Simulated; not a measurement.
# BiAgCs2Br6, LDA: a self-consistent calculation at fixed positions

Program: an electronic-structure code (development build), plane waves with its own PAW datasets. The cell is a slab in vacuum. It was generated, and needn't be a real material.

## Input

Lengths are in Å, energies in eV and positions fractional. Keys for the starting density, mixing and convergence are left out.

```yaml
crystal:
  lattice:
    - [7.920565, 0.0, 0.0]
    - [4.024268, 7.026067, 0.0]
    - [0.0, 0.0, 23.59584651]
  atoms:
    - { symbol: Bi, position: [0.056974, 0.028438, 0.389844] }
    - { symbol: Ag, position: [0.695739, 0.728823, 0.52911999] }
    - { symbol: Cs, position: [0.40949, 0.413398, 0.45845903] }
    - { symbol: Cs, position: [0.069532, 0.055948, 0.58587944] }
    - { symbol: Br, position: [0.588835, 0.535531, 0.59702989] }
    - { symbol: Br, position: [0.072193, 0.597577, 0.610156] }
    - { symbol: Br, position: [0.862736, 0.886877, 0.46120767] }
    - { symbol: Br, position: [0.41926, 0.842464, 0.46408716] }
    - { symbol: Br, position: [0.853129, 0.418108, 0.45915366] }
    - { symbol: Br, position: [0.573196, 0.066945, 0.59603721] }
kpoints:
  mp_grid: { grid: [3, 3, 1], shift: [0.5, 0.5, 0.0] }
magnetization:
  spin_polarized: false
scf:
  occupations: { method: fermi_dirac }
hamiltonian:
  pseudopotentials: { kind: paw }
  xc: lda
basis:
  ecutwfc: 420
efield:
  axis: 3
  dipole_correction: true
```

## Result

- Free energy: -46722.2443 eV per cell, -4672.2244 eV per atom (its zero depends on the PAW datasets)
- Energy extrapolated to zero smearing: -46722.1181 eV per cell
- Valence electrons: 94
- k-points at the start of the run: 5
- Spin: not polarised

Electrons near each atom are the smooth valence density's integral over a sphere (radii in Å: Bi 1.40, Ag 1.40, Cs 1.40, Br 1.40). The spheres may overlap, only waves up to 11 Å⁻¹ are summed, and the values aren't ionic charges.

| Atom | Electrons |
|---|---|
| Bi 1 | 12.62 |
| Ag 2 | 17.96 |
| Cs 3 | 6.66 |
| Cs 4 | 6.65 |
| Br 5 | 5.95 |
| Br 6 | 5.88 |
| Br 7 | 5.96 |
| Br 8 | 6.05 |
| Br 9 | 5.96 |
| Br 10 | 5.91 |

Long-wave Fourier components of the smooth valence density, as its integral over the cell times exp(-iG·r), in electrons:

| h k l | d, Å | Re | Im |
|---|---|---|---|
| 0 0 1 | 23.596 | -82.8 | 3.74 |
| 0 0 2 | 11.798 | 54.4 | -5.67 |
| 0 0 3 | 7.865 | -21.4 | 4.95 |
| 0 1 0 | 7.026 | 8.19 | 17.3 |
| 1 1 0 | 6.927 | -0.14 | -13.4 |
| 1 0 0 | 6.873 | 3.88 | 14.8 |
| 0 1 1 | 6.734 | -10.2 | -24.6 |
| 0 1 -1 | 6.734 | -1.22 | -9.57 |
| 1 1 1 | 6.646 | -1.02 | 2.92 |
| 1 1 -1 | 6.646 | 6.29 | 21.7 |
| 1 0 1 | 6.599 | -6.22 | -22.5 |
| 1 0 -1 | 6.599 | 4.18 | -8.15 |
| 0 1 2 | 6.037 | 7.21 | 26.9 |
| 0 1 -2 | 6.037 | -8.00 | 5.95 |

This state isn't known to be the ground state.
